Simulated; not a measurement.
# CaTiO3, a composed functional: a self-consistent calculation at fixed positions

Program: an electronic-structure code (development build), plane waves with its own PAW datasets. The cell matches entry 1011211 of the Crystallography Open Database, at 1.016 times its volume per atom.

## Input

Lengths are in Å, energies in eV and positions fractional. Keys for the starting density, mixing and convergence are left out.

```yaml
crystal:
  lattice:
    - [3.815627, 0.0, 0.0]
    - [0.0, 3.815627, 0.0]
    - [0.0, 0.0, 3.815627]
  atoms:
    - { symbol: Ca, position: [0.0, 0.0, 0.0] }
    - { symbol: Ti, position: [0.5, 0.5, 0.5] }
    - { symbol: O, position: [0.5, 0.5, 0.0] }
    - { symbol: O, position: [0.0, 0.5, 0.5] }
    - { symbol: O, position: [0.5, 0.0, 0.5] }
kpoints:
  mp_grid: { grid: [3, 3, 3], shift: [0, 0, 0] }
magnetization:
  spin_polarized: false
scf:
  occupations: { method: fermi_dirac }
hamiltonian:
  pseudopotentials: { kind: paw }
  xc:
    exchange: pbe
    correlation: pbe
    exx: { coeff: 0.275, omega: 0.126 }
basis:
  ecutwfc: 420
```

## Result

The hybrid ran on the mesh above. Its free energy and density were then corrected to a 5×5×5 mesh, by adding the change that a PBE run showed between the two meshes.

- Free energy: -6026.8612 eV per cell, -1205.3722 eV per atom (its zero depends on the PAW datasets)
- Valence electrons: 40
- k-points at the start of the run: 4
- Spin: not polarised

Electrons near each atom are the smooth valence density's integral over a sphere (radii in Å: Ca 1.40, Ti 1.40, O 0.95). The spheres may overlap, only waves up to 11 Å⁻¹ are summed, and the values aren't ionic charges.

| Atom | Electrons |
|---|---|
| Ca 1 | 8.33 |
| Ti 2 | 12.43 |
| O 3 | 5.82 |
| O 4 | 5.82 |
| O 5 | 5.82 |

Long-wave Fourier components of the smooth valence density, as its integral over the cell times exp(-iG·r), in electrons:

| h k l | d, Å | Re | Im |
|---|---|---|---|
| 0 0 1 | 3.816 | -6.85 | 0.00 |
| 0 1 0 | 3.816 | -6.85 | 0.00 |
| 1 0 0 | 3.816 | -6.85 | 0.00 |
| 0 1 1 | 2.698 | 7.33 | 0.00 |
| 0 1 -1 | 2.698 | 7.33 | 0.00 |
| 1 0 1 | 2.698 | 7.33 | 0.00 |
| 1 0 -1 | 2.698 | 7.33 | 0.00 |
| 1 1 0 | 2.698 | 7.33 | 0.00 |
| 1 -1 0 | 2.698 | 7.33 | 0.00 |
| 1 1 1 | 2.203 | 9.20 | 0.00 |
| 1 1 -1 | 2.203 | 9.20 | 0.00 |
| 1 -1 1 | 2.203 | 9.20 | 0.00 |
| 1 -1 -1 | 2.203 | 9.20 | 0.00 |
| 0 0 2 | 1.908 | 16.3 | 0.00 |

This state isn't known to be the ground state.
